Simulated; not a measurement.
# P8Mg2C, a composed functional: a self-consistent calculation at fixed positions

Program: an electronic-structure code (development build), plane waves with its own PAW datasets. The cell is a crystal's, with a point defect. It was generated, and needn't be a real material.

## Input

Lengths are in Å, energies in eV and positions fractional. Keys for the starting density, mixing and convergence are left out.

```yaml
crystal:
  lattice:
    - [5.068451, -0.130015, -0.154051]
    - [-0.128523, 5.123179, -0.005742]
    - [-1.339364, 0.020239, 7.47092]
  atoms:
    - { symbol: P, position: [0.733442, 0.298809, 0.754238] }
    - { symbol: P, position: [0.262319, 0.768653, 0.774617] }
    - { symbol: P, position: [0.26581, 0.689664, 0.256002] }
    - { symbol: P, position: [0.775776, 0.213393, 0.27249] }
    - { symbol: P, position: [0.555288, 0.834241, 0.389846] }
    - { symbol: P, position: [0.449058, 0.428891, 0.115889] }
    - { symbol: P, position: [0.380366, 0.068237, 0.586681] }
    - { symbol: P, position: [0.571797, 0.627521, 0.896284] }
    - { symbol: Mg, position: [0.994926, 0.03206, 0.002933] }
    - { symbol: Mg, position: [0.990655, 0.469266, 0.477995] }
    - { symbol: C, position: [0.228761, 0.147871, 0.341129] }
kpoints:
  mp_grid: { grid: [4, 4, 3], shift: [0.5, 0.0, 0.5] }
magnetization:
  spin_polarized: false
scf:
  occupations: { method: fermi_dirac }
  lower_state_search: "off"
hamiltonian:
  pseudopotentials: { kind: paw }
  xc:
    exchange: { pbe: { weight: 1.0, kappa: 1.136, mu: 0.1347 } }
    correlation: pbesol
basis:
  ecutwfc: 420
```

## Result

- Free energy: -10013.9926 eV per cell, -910.3630 eV per atom (its zero depends on the PAW datasets)
- Energy extrapolated to zero smearing: -10013.9524 eV per cell
- Valence electrons: 64
- k-points at the start of the run: 24
- Spin: not polarised

Electrons near each atom are the smooth valence density's integral over a sphere (radii in Å: P 1.39, Mg 1.40, C 1.06). The spheres may overlap, only waves up to 11 Å⁻¹ are summed, and the values aren't ionic charges.

| Atom | Electrons |
|---|---|
| P 1 | 4.61 |
| P 2 | 5.15 |
| P 3 | 5.52 |
| P 4 | 4.81 |
| P 5 | 5.33 |
| P 6 | 5.06 |
| P 7 | 5.00 |
| P 8 | 5.32 |
| Mg 9 | 8.90 |
| Mg 10 | 9.27 |
| C 11 | 3.52 |

Long-wave Fourier components of the smooth valence density, as its integral over the cell times exp(-iG·r), in electrons:

| h k l | d, Å | Re | Im |
|---|---|---|---|
| 0 0 1 | 7.427 | -2.22 | -5.28 |
| 0 1 0 | 5.118 | 0.11 | -3.44 |
| 1 0 0 | 4.957 | 5.05 | -3.16 |
| 1 0 -1 | 4.582 | 1.85 | 3.49 |
| 0 1 -1 | 4.223 | 10.2 | 1.48 |
| 0 1 1 | 4.205 | 5.47 | 1.96 |
| 1 0 1 | 3.779 | -2.60 | 0.42 |
| 0 0 2 | 3.713 | 6.44 | 6.53 |
| 1 -1 0 | 3.654 | -3.76 | 3.22 |
| 1 -1 -1 | 3.491 | 14.0 | 3.47 |
| 1 1 0 | 3.474 | 5.89 | -7.89 |
| 1 1 -1 | 3.342 | 18.5 | 0.90 |
| 1 0 -2 | 3.318 | 13.9 | -0.10 |
| 1 -1 1 | 3.101 | 19.7 | 0.17 |

This state isn't known to be the ground state.
